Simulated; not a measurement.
# BaF2Fe4Sn2Ti2, r2SCAN +U: a self-consistent calculation at fixed positions

Program: an electronic-structure code (development build), plane waves with its own PAW datasets. The cell is a stack of two films. It was generated, and needn't be a real material.

## Input

Lengths are in Å, energies in eV and positions fractional. Keys for the starting density, mixing and convergence are left out.

```yaml
crystal:
  lattice:
    - [4.285891, 6.2e-05, -7.6e-05]
    - [2.142892, -3.711622, -1.0e-06]
    - [-0.0002, -0.000114, 11.333125]
  atoms:
    - { symbol: Ba, position: [0.108772, 0.354157, 0.154685], spin: 0.0 }
    - { symbol: F, position: [0.511209, 0.688361, 0.245625], spin: 0.0 }
    - { symbol: F, position: [0.790053, 0.994957, 0.067451], spin: 0.0 }
    - { symbol: Fe, position: [0.036647, 0.489435, 0.39228], spin: 4.0 }
    - { symbol: Fe, position: [0.408816, 0.783221, 0.69957], spin: 4.0 }
    - { symbol: Fe, position: [0.666874, 0.123301, 0.557865], spin: 4.0 }
    - { symbol: Fe, position: [0.996718, 0.513947, 0.855052], spin: 4.0 }
    - { symbol: Sn, position: [0.069156, 0.47933, 0.634068], spin: 0.0 }
    - { symbol: Sn, position: [0.3562, 0.829339, 0.902863], spin: 0.0 }
    - { symbol: Ti, position: [0.324943, 0.841997, 0.464853], spin: 1.0 }
    - { symbol: Ti, position: [0.654277, 0.155847, 0.762509], spin: 1.0 }
kpoints:
  mp_grid: { grid: [5, 5, 2], shift: [0.0, 0.0, 0.0] }
magnetization:
  spin_polarized: true
scf:
  occupations: { method: gaussian, width: 0.0202 }
hamiltonian:
  pseudopotentials: { kind: paw }
  xc: r2scan
  hubbard:
    projectors: all-electron-ortho-atomic
    sites:
      - { species: Fe, l: d, u_eff: 2.04 }
      - { species: Ti, l: d, u_eff: 5.43 }
basis:
  ecutwfc: 500
```

## Result

- Free energy: -42600.6899 eV per cell, -3872.7900 eV per atom (its zero depends on the PAW datasets)
- Energy extrapolated to zero smearing: -42600.6898 eV per cell
- Valence electrons: 140
- k-points at the start of the run: 26
- Spin: collinear
- Total spin moment of the cell: about 6.4 μB

Electrons near each atom are the smooth valence density's integral over a sphere (radii in Å: Ba 1.40, F 0.96, Fe 1.40, Sn 1.40, Ti 1.40). The spheres may overlap, only waves up to 11 Å⁻¹ are summed, and the values aren't ionic charges. The spin moments are the program's own, from other spheres that don't overlap.

| Atom | Electrons | Spin moment, μB |
|---|---|---|
| Ba 1 | 7.42 | 0.01 |
| F 2 | 6.72 | 0.00 |
| F 3 | 6.72 | 0.00 |
| Fe 4 | 15.44 | 2.74 |
| Fe 5 | 16.28 | 2.40 |
| Fe 6 | 15.97 | 2.53 |
| Fe 7 | 15.88 | 2.66 |
| Sn 8 | 12.91 | -0.02 |
| Sn 9 | 12.73 | -0.03 |
| Ti 10 | 10.87 | -1.53 |
| Ti 11 | 11.37 | -1.40 |

Long-wave Fourier components of the smooth valence density, as its integral over the cell times exp(-iG·r), in electrons:

| h k l | d, Å | Re | Im |
|---|---|---|---|
| 0 0 1 | 11.333 | -18.6 | 32.2 |
| 0 0 2 | 5.667 | -4.22 | 3.26 |
| 0 0 3 | 3.778 | -8.33 | -2.02 |
| 1 0 0 | 3.712 | 1.26 | -7.29 |
| 0 1 0 | 3.712 | -8.22 | 12.9 |
| 1 1 0 | 3.712 | -17.0 | -2.85 |
| 1 0 -1 | 3.527 | 3.37 | 10.7 |
| 1 0 1 | 3.527 | 3.15 | -6.10 |
| 0 1 1 | 3.527 | -0.26 | 9.15 |
| 1 1 -1 | 3.527 | 4.63 | -7.59 |
| 0 1 -1 | 3.527 | 5.34 | -0.49 |
| 1 1 1 | 3.527 | -1.32 | -3.65 |
| 1 0 -2 | 3.105 | -4.76 | -12.1 |
| 0 1 2 | 3.105 | 2.41 | -22.6 |

This state isn't known to be the ground state.
